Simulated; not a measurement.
# Sc3SnSe, a composed functional: a self-consistent calculation at fixed positions

Program: an electronic-structure code (development build), plane waves with its own PAW datasets. The cell is a known structure type with other elements put in, then strained and with its atoms displaced. It was generated, and needn't be a real material.

## Input

Lengths are in Å, energies in eV and positions fractional. Keys for the starting density, mixing and convergence are left out.

```yaml
crystal:
  lattice:
    - [4.95046, -0.075508, 0.035444]
    - [-0.075508, 4.729823, -0.032649]
    - [0.035444, -0.032649, 4.844305]
  atoms:
    - { symbol: Sc, position: [0.997401, 0.47663, 0.495902] }
    - { symbol: Sc, position: [0.51281, 0.01484, 0.478576] }
    - { symbol: Sc, position: [0.508275, 0.49026, 0.001675] }
    - { symbol: Sn, position: [0.98015, 0.962741, 0.023493] }
    - { symbol: Se, position: [0.508713, 0.520314, 0.50195] }
kpoints:
  mp_grid: { grid: [4, 4, 4], shift: [0.5, 0.5, 0.0] }
magnetization:
  spin_polarized: false
scf:
  occupations: { method: fermi_dirac }
  lower_state_search: "off"
hamiltonian:
  pseudopotentials: { kind: paw }
  xc: { exchange: { rpw86: 0.38, b88: 0.62 }, correlation: pbe }
basis:
  ecutwfc: 420
```

## Result

- Free energy: -17986.4616 eV per cell, -3597.2923 eV per atom (its zero depends on the PAW datasets)
- Energy extrapolated to zero smearing: -17986.3740 eV per cell
- Valence electrons: 63
- k-points at the start of the run: 32
- Spin: not polarised

Electrons near each atom are the smooth valence density's integral over a sphere (radii in Å: Sc 1.40, Sn 1.40, Se 1.40). The spheres may overlap, only waves up to 11 Å⁻¹ are summed, and the values aren't ionic charges.

| Atom | Electrons |
|---|---|
| Sc 1 | 9.69 |
| Sc 2 | 9.84 |
| Sc 3 | 9.74 |
| Sn 4 | 12.20 |
| Se 5 | 15.79 |

Long-wave Fourier components of the smooth valence density, as its integral over the cell times exp(-iG·r), in electrons:

| h k l | d, Å | Re | Im |
|---|---|---|---|
| 1 0 0 | 4.948 | -11.2 | 3.46 |
| 0 0 1 | 4.844 | -11.1 | -2.97 |
| 0 1 0 | 4.728 | -11.1 | 1.69 |
| 1 0 1 | 3.486 | 14.0 | -0.47 |
| 1 -1 0 | 3.473 | 13.9 | -0.12 |
| 1 0 -1 | 3.437 | 13.4 | 0.78 |
| 0 1 -1 | 3.406 | 13.3 | 3.96 |
| 1 1 0 | 3.366 | 13.2 | 1.15 |
| 0 1 1 | 3.361 | 13.5 | -0.29 |
| 1 -1 1 | 2.849 | 15.0 | -3.09 |
| 1 -1 -1 | 2.796 | 14.9 | -2.87 |
| 1 1 1 | 2.765 | 14.8 | 4.44 |
| 1 1 -1 | 2.764 | 13.7 | 4.52 |
| 2 0 0 | 2.474 | 31.7 | -0.62 |

This state isn't known to be the ground state.
